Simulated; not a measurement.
# B2La2Ga2Ni2, r2SCAN: a self-consistent calculation at fixed positions

Program: an electronic-structure code (development build), plane waves with its own PAW datasets. The cell is a known structure type with other elements put in, at an estimated volume. It was generated, and needn't be a real material.

## Input

Lengths are in Å, energies in eV and positions fractional. Keys for the starting density, mixing and convergence are left out.

```yaml
crystal:
  lattice:
    - [3.956616, 0.0, 0.0]
    - [0.0, 3.956616, 0.0]
    - [0.0, 0.0, 8.104169]
  atoms:
    - { symbol: B, position: [0.75, 0.75, 0.44] }
    - { symbol: B, position: [0.25, 0.25, 0.56] }
    - { symbol: La, position: [0.25, 0.25, 0.17] }
    - { symbol: La, position: [0.75, 0.75, 0.83] }
    - { symbol: Ga, position: [0.75, 0.75, 0.18] }
    - { symbol: Ga, position: [0.25, 0.25, 0.82] }
    - { symbol: Ni, position: [0.75, 0.25, 0.5] }
    - { symbol: Ni, position: [0.25, 0.75, 0.5] }
kpoints:
  mp_grid: { grid: [5, 5, 3], shift: [0.0, 0.0, 0.0] }
magnetization:
  spin_polarized: false
scf:
  occupations: { method: tetrahedron }
  lower_state_search: "off"
hamiltonian:
  pseudopotentials: { kind: paw }
  xc: r2scan
basis:
  ecutwfc: 500
```

## Result

- Free energy: -32113.3304 eV per cell, -4014.1663 eV per atom (its zero depends on the PAW datasets)
- Valence electrons: 90
- k-points at the start of the run: 12
- Spin: not polarised

Electrons near each atom are the smooth valence density's integral over a sphere (radii in Å: B 1.15, La 1.40, Ga 1.40, Ni 1.38). The spheres may overlap, only waves up to 11 Å⁻¹ are summed, and the values aren't ionic charges.

| Atom | Electrons |
|---|---|
| B 1 | 2.91 |
| B 2 | 2.91 |
| La 3 | 8.38 |
| La 4 | 8.38 |
| Ga 5 | 12.43 |
| Ga 6 | 12.43 |
| Ni 7 | 18.05 |
| Ni 8 | 18.05 |

Long-wave Fourier components of the smooth valence density, as its integral over the cell times exp(-iG·r), in electrons:

| h k l | d, Å | Re | Im |
|---|---|---|---|
| 0 0 1 | 8.104 | -20.0 | 0.00 |
| 0 0 2 | 4.052 | 13.7 | 0.00 |
| 0 1 1 | 3.555 | 10.2 | 0.00 |
| 0 1 -1 | 3.555 | -10.2 | 0.00 |
| 1 0 1 | 3.555 | 10.2 | 0.00 |
| 1 0 -1 | 3.555 | -10.2 | 0.00 |
| 0 1 2 | 2.831 | 5.89 | 0.00 |
| 0 1 -2 | 2.831 | -5.89 | 0.00 |
| 1 0 2 | 2.831 | 5.89 | 0.00 |
| 1 0 -2 | 2.831 | -5.89 | 0.00 |
| 1 1 0 | 2.798 | -0.53 | 0.00 |
| 1 -1 0 | 2.798 | 0.53 | 0.00 |
| 0 0 3 | 2.701 | -49.9 | 0.00 |
| 1 1 1 | 2.645 | -33.6 | 0.00 |

This state isn't known to be the ground state.
